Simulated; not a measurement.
# Pt2CeSi2, r2SCAN: a self-consistent calculation at fixed positions

Program: an electronic-structure code (development build), plane waves with its own PAW datasets. The cell is a known structure type with other elements put in, at an estimated volume. It was generated, and needn't be a real material.

## Input

Lengths are in Å, energies in eV and positions fractional. Keys for the starting density, mixing and convergence are left out.

```yaml
crystal:
  lattice:
    - [0.0, 4.227253, 0.0]
    - [4.227253, 0.0, 0.0]
    - [2.113627, 2.113627, -5.016969]
  atoms:
    - { symbol: Pt, position: [0.75, 0.25, 0.5] }
    - { symbol: Pt, position: [0.25, 0.75, 0.5] }
    - { symbol: Ce, position: [0.0, 0.0, 0.0] }
    - { symbol: Si, position: [0.371, 0.371, 0.258] }
    - { symbol: Si, position: [0.629, 0.629, 0.742] }
kpoints:
  mp_grid: { grid: [5, 5, 4], shift: [0.5, 0.5, 0.5] }
magnetization:
  spin_polarized: false
scf:
  occupations: { method: fermi_dirac }
  lower_state_search: standard
hamiltonian:
  pseudopotentials: { kind: paw }
  xc: r2scan
basis:
  ecutwfc: 500
```

## Result

- Free energy: -32946.6155 eV per cell, -6589.3231 eV per atom (its zero depends on the PAW datasets)
- Energy extrapolated to zero smearing: -32946.5105 eV per cell
- Valence electrons: 56
- k-points at the start of the run: 30
- Spin: not polarised

Electrons near each atom are the smooth valence density's integral over a sphere (radii in Å: Pt 1.40, Ce 1.40, Si 1.40). The spheres may overlap, only waves up to 11 Å⁻¹ are summed, and the values aren't ionic charges.

| Atom | Electrons |
|---|---|
| Pt 1 | 17.30 |
| Pt 2 | 17.30 |
| Ce 3 | 9.26 |
| Si 4 | 3.77 |
| Si 5 | 3.77 |

Long-wave Fourier components of the smooth valence density, as its integral over the cell times exp(-iG·r), in electrons:

| h k l | d, Å | Re | Im |
|---|---|---|---|
| 0 0 1 | 5.017 | -21.8 | 0.00 |
| 0 1 1 | 3.896 | 3.91 | 0.00 |
| 1 0 0 | 3.896 | 3.91 | 0.00 |
| 1 0 1 | 3.896 | 3.91 | 0.00 |
| 0 1 0 | 3.896 | 3.91 | 0.00 |
| 1 -1 0 | 2.989 | -15.2 | 0.00 |
| 1 1 1 | 2.989 | -15.2 | 0.00 |
| 0 1 2 | 2.623 | 4.43 | 0.00 |
| 1 0 2 | 2.623 | 4.43 | 0.00 |
| 1 0 -1 | 2.623 | 4.43 | 0.00 |
| 0 1 -1 | 2.623 | 4.43 | 0.00 |
| 1 1 2 | 2.568 | 21.7 | 0.00 |
| 1 -1 -1 | 2.568 | 21.7 | 0.00 |
| 1 1 0 | 2.568 | 21.7 | 0.00 |

This state isn't known to be the ground state.
